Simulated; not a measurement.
# InB2Hf2, r2SCAN: a self-consistent calculation at fixed positions

Program: an electronic-structure code (development build), plane waves with its own PAW datasets. The cell is a known structure type with other elements put in, at an estimated volume. It was generated, and needn't be a real material.

## Input

Lengths are in Å, energies in eV and positions fractional. Keys for the starting density, mixing and convergence are left out.

```yaml
crystal:
  lattice:
    - [3.302135, 0.0, 0.0]
    - [1.651068, -6.26501, 0.0]
    - [0.0, 0.0, -3.268209]
  atoms:
    - { symbol: In, position: [0.0, 0.0, 0.0] }
    - { symbol: B, position: [0.209, 0.582, 0.0] }
    - { symbol: B, position: [0.791, 0.418, 0.0] }
    - { symbol: Hf, position: [0.355, 0.29, 0.5] }
    - { symbol: Hf, position: [0.645, 0.71, 0.5] }
kpoints:
  mp_grid: { grid: [6, 3, 6], shift: [0.5, 0.5, 0.0] }
magnetization:
  spin_polarized: false
scf:
  occupations: { method: fermi_dirac }
  lower_state_search: "off"
hamiltonian:
  pseudopotentials: { kind: paw }
  xc: r2scan
basis:
  ecutwfc: 500
```

## Result

- Free energy: -37393.7046 eV per cell, -7478.7409 eV per atom (its zero depends on the PAW datasets)
- Energy extrapolated to zero smearing: -37393.6771 eV per cell
- Valence electrons: 71
- k-points at the start of the run: 36
- Spin: not polarised

Electrons near each atom are the smooth valence density's integral over a sphere (radii in Å: In 1.40, B 1.15, Hf 1.40). The spheres may overlap, only waves up to 11 Å⁻¹ are summed, and the values aren't ionic charges.

| Atom | Electrons |
|---|---|
| In 1 | 11.82 |
| B 2 | 3.08 |
| B 3 | 3.08 |
| Hf 4 | 24.32 |
| Hf 5 | 24.32 |

Long-wave Fourier components of the smooth valence density, as its integral over the cell times exp(-iG·r), in electrons:

| h k l | d, Å | Re | Im |
|---|---|---|---|
| 0 1 0 | 6.265 | -4.86 | 0.00 |
| 0 0 1 | 3.268 | -25.5 | 0.00 |
| 1 0 0 | 3.193 | -13.4 | 0.00 |
| 1 1 0 | 3.193 | -13.4 | 0.00 |
| 0 2 0 | 3.132 | -22.0 | 0.00 |
| 0 1 1 | 2.898 | 13.6 | 0.00 |
| 0 1 -1 | 2.898 | 13.6 | 0.00 |
| 1 2 0 | 2.590 | 33.7 | 0.00 |
| 1 -1 0 | 2.590 | 33.7 | 0.00 |
| 1 0 1 | 2.284 | 23.1 | 0.00 |
| 1 0 -1 | 2.284 | 23.1 | 0.00 |
| 1 1 1 | 2.284 | 23.1 | 0.00 |
| 1 1 -1 | 2.284 | 23.1 | 0.00 |
| 0 2 1 | 2.261 | 30.6 | 0.00 |

This state isn't known to be the ground state.
